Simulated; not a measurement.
# BaF6Cr, r2SCAN: a self-consistent calculation at fixed positions

Program: an electronic-structure code (development build), plane waves with its own PAW datasets. The cell is a slab in vacuum. It was generated, and needn't be a real material.

## Input

Lengths are in Å, energies in eV and positions fractional. Keys for the starting density, mixing and convergence are left out.

```yaml
crystal:
  lattice:
    - [4.818037, 0.0, 0.0]
    - [0.693314, 4.766549, 0.0]
    - [0.0, 0.0, 20.62471668]
  atoms:
    - { symbol: Ba, position: [0.374379, 0.632144, 0.58787313] }
    - { symbol: F, position: [0.154796, 0.208624, 0.5373869] }
    - { symbol: F, position: [0.806316, 0.837502, 0.53204538] }
    - { symbol: F, position: [0.214965, 0.770713, 0.44984062] }
    - { symbol: F, position: [0.723566, 0.913218, 0.41212687] }
    - { symbol: F, position: [0.670686, 0.35061, 0.49572485] }
    - { symbol: F, position: [0.077512, 0.266037, 0.41724602] }
    - { symbol: Cr, position: [0.952014, 0.068023, 0.47212008], spin: 3.0 }
kpoints:
  mp_grid: { grid: [4, 4, 1], shift: [0.5, 0.5, 0.0] }
magnetization:
  spin_polarized: true
scf:
  occupations: { method: fermi_dirac }
hamiltonian:
  pseudopotentials: { kind: paw }
  xc: r2scan
efield:
  axis: 3
  dipole_correction: true
basis:
  ecutwfc: 500
```

## Result

- Free energy: -14210.2482 eV per cell, -1776.2810 eV per atom (its zero depends on the PAW datasets)
- Energy extrapolated to zero smearing: -14210.2031 eV per cell
- Valence electrons: 66
- k-points at the start of the run: 8
- Spin: collinear
- Total spin moment of the cell: about 1.9 μB

Electrons near each atom are the smooth valence density's integral over a sphere (radii in Å: Ba 1.40, F 0.96, Cr 1.40). The spheres may overlap, only waves up to 11 Å⁻¹ are summed, and the values aren't ionic charges. The spin moments are the program's own, from other spheres that don't overlap.

| Atom | Electrons | Spin moment, μB |
|---|---|---|
| Ba 1 | 7.26 | 0.01 |
| F 2 | 6.77 | 0.02 |
| F 3 | 6.76 | 0.00 |
| F 4 | 6.68 | -0.01 |
| F 5 | 6.63 | -0.02 |
| F 6 | 6.74 | 0.00 |
| F 7 | 6.72 | -0.02 |
| Cr 8 | 15.53 | 1.32 |

Long-wave Fourier components of the smooth valence density, as its integral over the cell times exp(-iG·r), in electrons:

| h k l | d, Å | Re | Im |
|---|---|---|---|
| 0 0 1 | 20.625 | -61.0 | -4.03 |
| 0 0 2 | 10.312 | 48.0 | 7.68 |
| 0 0 3 | 6.875 | -31.2 | -9.94 |
| 0 0 4 | 5.156 | 15.0 | 9.90 |
| 1 0 0 | 4.768 | 15.2 | 2.59 |
| 0 1 0 | 4.766 | 13.1 | -2.76 |
| 1 0 1 | 4.645 | -12.0 | -8.23 |
| 1 0 -1 | 4.645 | -17.7 | 2.29 |
| 0 1 1 | 4.644 | -14.9 | -2.19 |
| 0 1 -1 | 4.644 | -10.3 | 8.77 |
| 1 0 2 | 4.328 | 9.17 | 12.9 |
| 1 0 -2 | 4.328 | 18.0 | -4.98 |
| 0 1 2 | 4.327 | 14.7 | 4.61 |
| 0 1 -2 | 4.327 | 7.59 | -13.8 |

This state isn't known to be the ground state.
